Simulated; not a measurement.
# Ga2In2Li2, PBE with spin-orbit coupling: a self-consistent calculation at fixed positions

Program: an electronic-structure code (development build), plane waves with its own PAW datasets. The cell is a known structure type with other elements put in, at an estimated volume. It was generated, and needn't be a real material.

## Input

Lengths are in Å, energies in eV and positions fractional. Keys for the starting density, mixing and convergence are left out.

```yaml
crystal:
  lattice:
    - [4.378293, 0.0, 0.0]
    - [-2.189147, 3.791717, 0.0]
    - [0.0, 0.0, 7.113284]
  atoms:
    - { symbol: Ga, position: [0.3333, 0.6667, 0.059] }
    - { symbol: Ga, position: [0.6666, 0.3333, 0.559] }
    - { symbol: In, position: [0.3333, 0.6667, 0.444] }
    - { symbol: In, position: [0.6666, 0.3333, 0.944] }
    - { symbol: Li, position: [0.0, 0.0, 0.247] }
    - { symbol: Li, position: [0.0, 0.0, 0.747] }
kpoints:
  mp_grid: { grid: [5, 5, 3], shift: [0.0, 0.0, 0.5] }
magnetization:
  noncollinear: true
  spin_orbit: true
scf:
  occupations: { method: fermi_dirac, width: 0.037 }
hamiltonian:
  pseudopotentials: { kind: paw_fr }
  xc: pbe
basis:
  ecutwfc: 420
```

## Result

- Free energy: -19175.9961 eV per cell, -3195.9994 eV per atom (its zero depends on the PAW datasets)
- Energy extrapolated to zero smearing: -19175.9924 eV per cell
- Valence electrons: 58
- k-points at the start of the run: 24
- Spin: spinor wavefunctions, with every site's spin moment under 0.01 μB

Electrons near each atom are the smooth valence density's integral over a sphere (radii in Å: Ga 1.40, In 1.40, Li 1.40). The spheres may overlap, only waves up to 11 Å⁻¹ are summed, and the values aren't ionic charges.

| Atom | Electrons |
|---|---|
| Ga 1 | 12.09 |
| Ga 2 | 12.09 |
| In 3 | 11.58 |
| In 4 | 11.58 |
| Li 5 | 2.59 |
| Li 6 | 2.59 |

Long-wave Fourier components of the smooth valence density, as its integral over the cell times exp(-iG·r), in electrons:

| h k l | d, Å | Re | Im |
|---|---|---|---|
| 0 1 0 | 3.792 | -15.1 | 0.00 |
| 1 0 0 | 3.792 | -15.1 | -0.01 |
| 1 -1 0 | 3.792 | -15.1 | -0.01 |
| 0 0 2 | 3.557 | 23.7 | -2.33 |
| 0 1 1 | 3.346 | 11.0 | 2.09 |
| 0 1 -1 | 3.346 | -11.0 | 2.09 |
| 1 0 1 | 3.346 | -11.0 | -2.09 |
| 1 0 -1 | 3.346 | 11.0 | -2.09 |
| 1 -1 1 | 3.346 | 11.0 | 2.09 |
| 1 -1 -1 | 3.346 | -11.0 | 2.09 |
| 0 1 2 | 2.594 | -14.4 | 1.25 |
| 0 1 -2 | 2.594 | -14.4 | -1.25 |
| 1 0 2 | 2.594 | -14.4 | 1.24 |
| 1 0 -2 | 2.594 | -14.4 | -1.25 |

This state isn't known to be the ground state.
